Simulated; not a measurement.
# O2Cu2Cs2, PBE: a self-consistent calculation at fixed positions

Program: an electronic-structure code (development build), plane waves with its own PAW datasets. The cell is disordered. It was generated, and needn't be a real material.

## Input

Lengths are in Å, energies in eV and positions fractional. Keys for the starting density, mixing and convergence are left out.

```yaml
crystal:
  lattice:
    - [5.254147, 0.204427, 0.90481]
    - [-0.85481, 5.037478, 0.451767]
    - [-1.279265, 0.241543, 5.627577]
  atoms:
    - { symbol: O, position: [0.852192, 0.563512, 0.97546] }
    - { symbol: O, position: [0.82312, 0.948954, 0.657261] }
    - { symbol: Cu, position: [0.38795, 0.158501, 0.48863] }
    - { symbol: Cu, position: [0.44336, 0.58898, 0.754882] }
    - { symbol: Cs, position: [0.917043, 0.492813, 0.477232] }
    - { symbol: Cs, position: [0.206309, 0.015975, 0.000286] }
kpoints:
  mp_grid: { grid: [4, 4, 3], shift: [0.0, 0.0, 0.0] }
magnetization:
  spin_polarized: false
scf:
  occupations: { method: fermi_dirac }
  lower_state_search: "off"
hamiltonian:
  pseudopotentials: { kind: paw }
  xc: pbe
basis:
  ecutwfc: 420
```

## Result

- Free energy: -25719.4562 eV per cell, -4286.5760 eV per atom (its zero depends on the PAW datasets)
- Energy extrapolated to zero smearing: -25719.3650 eV per cell
- Valence electrons: 68
- k-points at the start of the run: 26
- Spin: not polarised

Electrons near each atom are the smooth valence density's integral over a sphere (radii in Å: O 0.95, Cu 1.40, Cs 1.40). The spheres may overlap, only waves up to 11 Å⁻¹ are summed, and the values aren't ionic charges.

| Atom | Electrons |
|---|---|
| O 1 | 5.34 |
| O 2 | 5.34 |
| Cu 3 | 18.05 |
| Cu 4 | 17.99 |
| Cs 5 | 6.73 |
| Cs 6 | 6.72 |

Long-wave Fourier components of the smooth valence density, as the integral over the cell of the density times exp(-iG·r), in electrons:

| h k l | d, Å | Re | Im |
|---|---|---|---|
| 0 0 1 | 5.695 | -14.4 | 20.9 |
| 1 0 0 | 5.299 | -16.4 | -10.3 |
| 0 1 0 | 5.032 | -5.12 | -2.28 |
| 0 1 1 | 4.110 | -18.4 | 4.41 |
| 1 0 -1 | 3.946 | 10.2 | 17.5 |
| 1 -1 0 | 3.856 | 11.8 | -10.8 |
| 1 0 1 | 3.816 | 11.5 | -6.97 |
| 0 1 -1 | 3.504 | 2.59 | 24.0 |
| 1 1 0 | 3.472 | -5.86 | -2.10 |
| 1 -1 -1 | 3.435 | 15.6 | -5.14 |
| 1 1 1 | 3.087 | 13.0 | 5.26 |
| 1 -1 1 | 2.996 | -15.6 | 18.8 |
| 1 1 -1 | 2.855 | 13.0 | -25.1 |
| 0 0 2 | 2.848 | 7.60 | 0.92 |

This state isn't known to be the ground state.
